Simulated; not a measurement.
# Pt2Si2Er, r2SCAN: a self-consistent calculation at fixed positions

Program: an electronic-structure code (development build), plane waves with its own PAW datasets. The cell is a known structure type with other elements put in, at an estimated volume. It was generated, and needn't be a real material.

## Input

Lengths are in Å, energies in eV and positions fractional. Keys for the starting density, mixing and convergence are left out.

```yaml
crystal:
  lattice:
    - [0.0, 4.11399775, 0.0]
    - [4.11399775, 0.0, 0.0]
    - [2.05699888, 2.05699888, -4.94481113]
  atoms:
    - { symbol: Pt, position: [0.75, 0.25, 0.5] }
    - { symbol: Pt, position: [0.25, 0.75, 0.5] }
    - { symbol: Si, position: [0.375, 0.375, 0.25] }
    - { symbol: Si, position: [0.625, 0.625, 0.75] }
    - { symbol: Er, position: [0.0, 0.0, 0.0] }
kpoints:
  mp_grid: { grid: [5, 5, 4], shift: [0.0, 0.0, 0.0] }
magnetization:
  spin_polarized: false
scf:
  occupations: { method: fermi_dirac }
  lower_state_search: standard
hamiltonian:
  pseudopotentials: { kind: paw }
  xc: r2scan
basis:
  ecutwfc: 500
```

## Result

- Free energy: -38453.5608 eV per cell, -7690.7122 eV per atom (its zero depends on the PAW datasets)
- Energy extrapolated to zero smearing: -38453.3510 eV per cell
- Valence electrons: 66
- k-points at the start of the run: 51 (the crystal's symmetry wasn't imposed)
- Spin: not polarised

Electrons near each atom are the smooth valence density's integral over a sphere (radii in Å: Pt 1.40, Si 1.40, Er 1.40). The spheres may overlap, only waves up to 11 Å⁻¹ are summed, and the values aren't ionic charges.

| Atom | Electrons |
|---|---|
| Pt 1 | 17.39 |
| Pt 2 | 17.39 |
| Si 3 | 3.95 |
| Si 4 | 3.95 |
| Er 5 | 19.97 |

Long-wave Fourier components of the smooth valence density, as its integral over the cell times exp(-iG·r), in electrons:

| h k l | d, Å | Re | Im |
|---|---|---|---|
| 0 0 1 | 4.945 | -11.2 | 0.00 |
| 0 1 1 | 3.798 | 14.0 | 0.00 |
| 1 0 1 | 3.798 | 14.0 | 0.00 |
| 0 1 0 | 3.798 | 14.0 | 0.00 |
| 1 0 0 | 3.798 | 14.0 | 0.00 |
| 1 1 1 | 2.909 | -5.03 | 0.00 |
| 1 -1 0 | 2.909 | -5.03 | 0.00 |
| 0 1 2 | 2.572 | 13.9 | 0.00 |
| 1 0 2 | 2.572 | 13.9 | 0.00 |
| 0 1 -1 | 2.572 | 13.9 | 0.00 |
| 1 0 -1 | 2.572 | 13.9 | 0.00 |
| 1 1 2 | 2.507 | 30.7 | 0.00 |
| 1 -1 1 | 2.507 | 30.7 | 0.00 |
| 1 -1 -1 | 2.507 | 30.7 | 0.00 |

This state isn't known to be the ground state.
